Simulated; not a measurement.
# CuN2Br2, HSE06: a self-consistent calculation at fixed positions

Program: an electronic-structure code (development build), plane waves with its own PAW datasets. The cell is a known structure type with other elements put in, at an estimated volume. It was generated, and needn't be a real material.

## Input

Lengths are in Å, energies in eV and positions fractional. Keys for the starting density, mixing and convergence are left out.

```yaml
crystal:
  lattice:
    - [4.088831, 4.088831, 0.0]
    - [4.088831, -4.088831, 0.0]
    - [0.0, 0.0, -3.950146]
  atoms:
    - { symbol: Cu, position: [0.0, 0.0, 0.0], spin: 1.0 }
    - { symbol: "N", position: [0.25, 0.75, 0.0] }
    - { symbol: "N", position: [0.75, 0.25, 0.0] }
    - { symbol: Br, position: [0.233, 0.233, 0.5] }
    - { symbol: Br, position: [0.767, 0.767, 0.5] }
kpoints:
  mp_grid: { grid: [2, 2, 3], shift: [0, 0, 0] }
magnetization:
  spin_polarized: true
scf:
  occupations: { method: fermi_dirac }
hamiltonian:
  pseudopotentials: { kind: paw }
  xc: hse06
basis:
  ecutwfc: 420
```

## Result

The hybrid ran on the mesh above. Its free energy and density were then corrected to a 3×3×5 mesh, by adding the change that a PBE run showed between the two meshes.

- Free energy: -12952.6350 eV per cell, -2590.5270 eV per atom (its zero depends on the PAW datasets)
- Valence electrons: 43
- k-points at the start of the run: 6
- Spin: collinear
- Total spin moment of the cell: about 6.7 μB

Electrons near each atom are the smooth valence density's integral over a sphere (radii in Å: Cu 1.40, N 1.02, Br 1.40). The spheres may overlap, only waves up to 11 Å⁻¹ are summed, and the values aren't ionic charges. The spin moments are the program's own, from other spheres that don't overlap.

| Atom | Electrons | Spin moment, μB |
|---|---|---|
| Cu 1 | 18.27 | 0.65 |
| N 2 | 4.15 | 2.06 |
| N 3 | 4.15 | 2.06 |
| Br 4 | 5.91 | 0.43 |
| Br 5 | 5.91 | 0.43 |

Long-wave Fourier components of the smooth valence density, as its integral over the cell times exp(-iG·r), in electrons:

| h k l | d, Å | Re | Im |
|---|---|---|---|
| 0 1 0 | 5.782 | 18.5 | 0.00 |
| 1 0 0 | 5.782 | 18.5 | 0.00 |
| 1 1 0 | 4.089 | 15.3 | 0.00 |
| 1 -1 0 | 4.089 | 16.9 | 0.00 |
| 0 0 1 | 3.950 | 15.1 | 0.00 |
| 0 1 1 | 3.262 | 14.2 | 0.00 |
| 0 1 -1 | 3.262 | 14.2 | 0.00 |
| 1 0 1 | 3.262 | 14.2 | 0.00 |
| 1 0 -1 | 3.262 | 14.2 | 0.00 |
| 0 2 0 | 2.891 | 3.03 | 0.00 |
| 2 0 0 | 2.891 | 3.03 | 0.00 |
| 1 1 1 | 2.841 | 25.1 | 0.00 |
| 1 1 -1 | 2.841 | 25.1 | 0.00 |
| 1 -1 1 | 2.841 | 3.08 | 0.00 |

This state isn't known to be the ground state.
